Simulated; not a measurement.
# Th2TeN2, a composed functional: a self-consistent calculation at fixed positions

Program: an electronic-structure code (development build), plane waves with its own PAW datasets. The cell is a known structure type with other elements put in, at an estimated volume, with no exact symmetry. It was generated, and needn't be a real material.

## Input

Lengths are in Å, energies in eV and positions fractional. Keys for the starting density, mixing and convergence are left out.

```yaml
crystal:
  lattice:
    - [0.0487531, 4.00136223, 0.01983797]
    - [4.16300856, 0.0487531, -0.08247675]
    - [2.23697197, 1.99352694, -6.41928466]
  atoms:
    - { symbol: Th, position: [0.357783, 0.367789, 0.287689] }
    - { symbol: Th, position: [0.625425, 0.692939, 0.708674] }
    - { symbol: Te, position: [0.02594, 0.015516, 0.98604] }
    - { symbol: "N", position: [0.187336, 0.794009, 0.525076] }
    - { symbol: "N", position: [0.797993, 0.233711, 0.457161] }
kpoints:
  mp_grid: { grid: [5, 5, 3], shift: [0.5, 0.5, 0.0] }
magnetization:
  spin_polarized: false
scf:
  occupations: { method: gaussian, width: 0.2163 }
  lower_state_search: "off"
hamiltonian:
  pseudopotentials: { kind: paw }
  xc:
    exchange: { pbe: { weight: 1.0, kappa: 1.248, mu: 0.2602 } }
    correlation: lda
basis:
  ecutwfc: 420
```

## Result

- Free energy: -34752.7230 eV per cell, -6950.5446 eV per atom (its zero depends on the PAW datasets)
- Energy extrapolated to zero smearing: -34752.7230 eV per cell
- Valence electrons: 50
- k-points at the start of the run: 38
- Spin: not polarised

Electrons near each atom are the smooth valence density's integral over a sphere (radii in Å: Th 1.40, Te 1.40, N 1.02). The spheres may overlap, only waves up to 11 Å⁻¹ are summed, and the values aren't ionic charges.

| Atom | Electrons |
|---|---|
| Th 1 | 8.74 |
| Th 2 | 8.74 |
| Te 3 | 14.37 |
| N 4 | 4.98 |
| N 5 | 5.02 |

Long-wave Fourier components of the smooth valence density, as its integral over the cell times exp(-iG·r), in electrons:

| h k l | d, Å | Re | Im |
|---|---|---|---|
| 0 0 1 | 6.384 | 0.15 | 0.66 |
| 0 1 1 | 4.003 | -0.05 | 1.53 |
| 0 1 0 | 3.909 | 6.98 | -0.06 |
| 1 0 0 | 3.829 | 6.44 | -2.15 |
| 1 0 1 | 3.806 | 3.89 | -1.40 |
| 0 0 2 | 3.192 | 8.93 | 2.35 |
| 0 1 2 | 3.037 | 20.7 | -0.30 |
| 1 0 -1 | 2.930 | 11.8 | -2.00 |
| 1 1 1 | 2.919 | 9.43 | -2.64 |
| 0 1 -1 | 2.916 | 16.3 | -3.15 |
| 1 0 2 | 2.900 | 15.4 | 0.53 |
| 1 -1 0 | 2.849 | 9.82 | 0.29 |
| 1 1 2 | 2.675 | 13.5 | -0.13 |
| 1 -1 -1 | 2.637 | 12.6 | -1.00 |

This state isn't known to be the ground state.
